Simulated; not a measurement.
# CaMg2As2, a composed functional: a self-consistent calculation at fixed positions

Program: an electronic-structure code (development build), plane waves with its own PAW datasets. The cell is a slab in vacuum. It was generated, and needn't be a real material.

## Input

Lengths are in Å, energies in eV and positions fractional. Keys for the starting density, mixing and convergence are left out.

```yaml
crystal:
  lattice:
    - [4.286229, 0.0, 0.0]
    - [2.136473, 3.745357, 0.0]
    - [0.0, 0.0, 14.397636]
  atoms:
    - { symbol: Ca, position: [0.919898, 0.98307, 0.459855] }
    - { symbol: Mg, position: [0.286279, 0.347863, 0.2535] }
    - { symbol: Mg, position: [0.683466, 0.642712, 0.133232] }
    - { symbol: As, position: [0.223162, 0.423541, 0.06073] }
    - { symbol: As, position: [0.647567, 0.744375, 0.315945] }
kpoints:
  mp_grid: { grid: [5, 5, 1], shift: [0.5, 0.0, 0.0] }
magnetization:
  spin_polarized: false
scf:
  occupations: { method: fermi_dirac }
  lower_state_search: "off"
hamiltonian:
  pseudopotentials: { kind: paw }
  xc: { exchange: b88, correlation: pbe }
basis:
  ecutwfc: 420
```

## Result

- Free energy: -15408.1270 eV per cell, -3081.6254 eV per atom (its zero depends on the PAW datasets)
- Energy extrapolated to zero smearing: -15408.0738 eV per cell
- Valence electrons: 60
- k-points at the start of the run: 13
- Spin: not polarised

Electrons near each atom are the smooth valence density's integral over a sphere (radii in Å: Ca 1.40, Mg 1.40, As 1.40). The spheres may overlap, only waves up to 11 Å⁻¹ are summed, and the values aren't ionic charges.

| Atom | Electrons |
|---|---|
| Ca 1 | 8.32 |
| Mg 2 | 9.07 |
| Mg 3 | 9.15 |
| As 4 | 13.96 |
| As 5 | 14.22 |

Long-wave Fourier components of the smooth valence density, as its integral over the cell times exp(-iG·r), in electrons:

| h k l | d, Å | Re | Im |
|---|---|---|---|
| 0 0 1 | 14.398 | 4.86 | -38.4 |
| 0 0 2 | 7.199 | -1.94 | -3.73 |
| 0 0 3 | 4.799 | 5.69 | -9.28 |
| 0 1 0 | 3.745 | -13.5 | 6.68 |
| 1 0 0 | 3.723 | -4.16 | 0.62 |
| 1 1 0 | 3.717 | -19.3 | 4.51 |
| 0 1 1 | 3.625 | -11.5 | 4.46 |
| 0 1 -1 | 3.625 | -25.2 | -16.5 |
| 1 0 1 | 3.604 | -0.17 | -4.00 |
| 1 0 -1 | 3.604 | -5.51 | -20.1 |
| 0 0 4 | 3.599 | 2.80 | -16.0 |
| 1 1 1 | 3.599 | -11.5 | 20.0 |
| 1 1 -1 | 3.599 | -8.44 | -13.9 |
| 0 1 2 | 3.323 | -2.43 | 8.85 |

This state isn't known to be the ground state.
